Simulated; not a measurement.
# I2Zn2O8H2, r2SCAN: a self-consistent calculation at fixed positions

Program: an electronic-structure code (development build), plane waves with its own PAW datasets. The cell matches entry 7019641 of the Crystallography Open Database, at 1.010 times its volume per atom.

## Input

Lengths are in Å, energies in eV and positions fractional. Keys for the starting density, mixing and convergence are left out.

```yaml
crystal:
  lattice:
    - [4.691473, 0.0, 0.0]
    - [2.345737, -5.637352, 0.0]
    - [0.002107, 0.0, -6.350798]
  atoms:
    - { symbol: I, position: [0.77094, 0.38992, 0.6449] }
    - { symbol: I, position: [0.16086, 0.61008, 0.1449] }
    - { symbol: Zn, position: [0.4641, 0.0024, 0.8962] }
    - { symbol: Zn, position: [0.4665, 0.9976, 0.3962] }
    - { symbol: O, position: [0.7014, 0.1132, 0.6455] }
    - { symbol: O, position: [0.8146, 0.8868, 0.1455] }
    - { symbol: O, position: [0.0416, 0.3128, 0.4301] }
    - { symbol: O, position: [0.3544, 0.6872, 0.9301] }
    - { symbol: O, position: [0.5753, 0.3174, 0.4285] }
    - { symbol: O, position: [0.8927, 0.6826, 0.9285] }
    - { symbol: O, position: [0.2081, 0.1758, 0.1468] }
    - { symbol: O, position: [0.3839, 0.8242, 0.6468] }
    - { symbol: H, position: [0.035, 0.33, 0.14] }
    - { symbol: H, position: [0.365, 0.67, 0.64] }
kpoints:
  mp_grid: { grid: [4, 3, 3], shift: [0.5, 0.0, 0.0] }
magnetization:
  spin_polarized: false
scf:
  occupations: { method: fermi_dirac }
  lower_state_search: "off"
hamiltonian:
  pseudopotentials: { kind: paw }
  xc: r2scan
basis:
  ecutwfc: 500
```

## Result

- Free energy: -26263.6717 eV per cell, -1875.9766 eV per atom (its zero depends on the PAW datasets)
- Energy extrapolated to zero smearing: -26263.6233 eV per cell
- Valence electrons: 108
- k-points at the start of the run: 18
- Spin: not polarised

Electrons near each atom are the smooth valence density's integral over a sphere (radii in Å: I 1.40, Zn 1.40, O 0.95, H 0.66). The spheres may overlap, only waves up to 11 Å⁻¹ are summed, and the values aren't ionic charges.

| Atom | Electrons |
|---|---|
| I 1 | 16.16 |
| I 2 | 16.16 |
| Zn 3 | 11.32 |
| Zn 4 | 11.32 |
| O 5 | 5.77 |
| O 6 | 5.77 |
| O 7 | 5.81 |
| O 8 | 5.81 |
| O 9 | 5.81 |
| O 10 | 5.81 |
| O 11 | 5.85 |
| O 12 | 5.85 |
| H 13 | 1.06 |
| H 14 | 1.06 |

Long-wave Fourier components of the smooth valence density, as its integral over the cell times exp(-iG·r), in electrons:

| h k l | d, Å | Re | Im |
|---|---|---|---|
| 0 1 0 | 5.637 | 3.25 | 0.00 |
| 1 0 0 | 4.332 | -11.2 | -1.70 |
| 1 1 0 | 4.332 | -11.2 | -1.70 |
| 0 1 1 | 4.216 | 1.26 | 24.5 |
| 0 1 -1 | 4.216 | -1.26 | 24.5 |
| 1 0 1 | 3.579 | -7.70 | -25.7 |
| 1 1 1 | 3.579 | 7.70 | 25.7 |
| 1 0 -1 | 3.578 | 25.4 | -4.46 |
| 1 1 -1 | 3.578 | -25.4 | 4.46 |
| 0 0 2 | 3.175 | 5.97 | -7.87 |
| 1 -1 0 | 2.933 | -34.0 | -1.62 |
| 1 2 0 | 2.933 | -34.0 | -1.62 |
| 0 2 0 | 2.819 | 3.82 | 0.00 |
| 0 1 2 | 2.767 | 0.94 | 14.5 |

This state isn't known to be the ground state.
